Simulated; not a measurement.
# Sc2Ge4, PBE0: a self-consistent calculation at fixed positions

Program: an electronic-structure code (development build), plane waves with its own PAW datasets. The cell is a known structure type with other elements put in, at an estimated volume. It was generated, and needn't be a real material.

## Input

Lengths are in Å, energies in eV and positions fractional. Keys for the starting density, mixing and convergence are left out.

```yaml
crystal:
  lattice:
    - [0.0, 2.631077, 4.495323]
    - [0.0, -2.631077, 4.495323]
    - [4.636553, 2.631077, 0.0]
  atoms:
    - { symbol: Sc, position: [0.0, 0.0, 0.0] }
    - { symbol: Sc, position: [0.25, 0.25, 0.5] }
    - { symbol: Ge, position: [0.667, 0.333, 0.666] }
    - { symbol: Ge, position: [0.333, 0.667, 0.334] }
    - { symbol: Ge, position: [0.583, 0.917, 0.834] }
    - { symbol: Ge, position: [0.917, 0.583, 0.166] }
kpoints:
  mp_grid: { grid: [3, 3, 2], shift: [0, 0, 0] }
magnetization:
  spin_polarized: false
scf:
  occupations: { method: fermi_dirac, width: 0.1196 }
hamiltonian:
  pseudopotentials: { kind: paw }
  xc: pbe0
basis:
  ecutwfc: 420
```

## Result

The hybrid ran on the mesh above. Its free energy and density were then corrected to a 5×5×4 mesh, by adding the change that a PBE run showed between the two meshes.

- Free energy: -21458.0707 eV per cell, -3576.3451 eV per atom (its zero depends on the PAW datasets)
- Valence electrons: 78
- k-points at the start of the run: 8
- Spin: not polarised

Electrons near each atom are the smooth valence density's integral over a sphere (radii in Å: Sc 1.40, Ge 1.40). The spheres may overlap, only waves up to 11 Å⁻¹ are summed, and the values aren't ionic charges.

| Atom | Electrons |
|---|---|
| Sc 1 | 9.66 |
| Sc 2 | 9.66 |
| Ge 3 | 12.95 |
| Ge 4 | 12.95 |
| Ge 5 | 12.95 |
| Ge 6 | 12.95 |

Long-wave Fourier components of the smooth valence density, as the integral over the cell of the density times exp(-iG·r), in electrons:

| h k l | d, Å | Re | Im |
|---|---|---|---|
| 0 1 0 | 4.079 | -3.28 | 3.28 |
| 1 0 0 | 4.079 | -3.28 | 3.28 |
| 0 1 -1 | 4.079 | -3.29 | -3.29 |
| 1 0 1 | 4.079 | -3.29 | -3.29 |
| 1 1 1 | 3.227 | -6.94 | 0.00 |
| 1 1 -1 | 3.227 | -6.94 | 0.00 |
| 0 1 1 | 2.555 | 22.9 | 22.9 |
| 0 1 -2 | 2.555 | 22.9 | -22.9 |
| 1 0 2 | 2.555 | 22.9 | -22.9 |
| 1 0 -1 | 2.555 | 22.9 | 22.9 |
| 1 2 0 | 2.507 | -3.37 | -3.37 |
| 1 2 -1 | 2.507 | -3.34 | 3.34 |
| 2 1 0 | 2.507 | -3.37 | -3.37 |
| 2 1 1 | 2.507 | -3.34 | 3.34 |

This state isn't known to be the ground state.
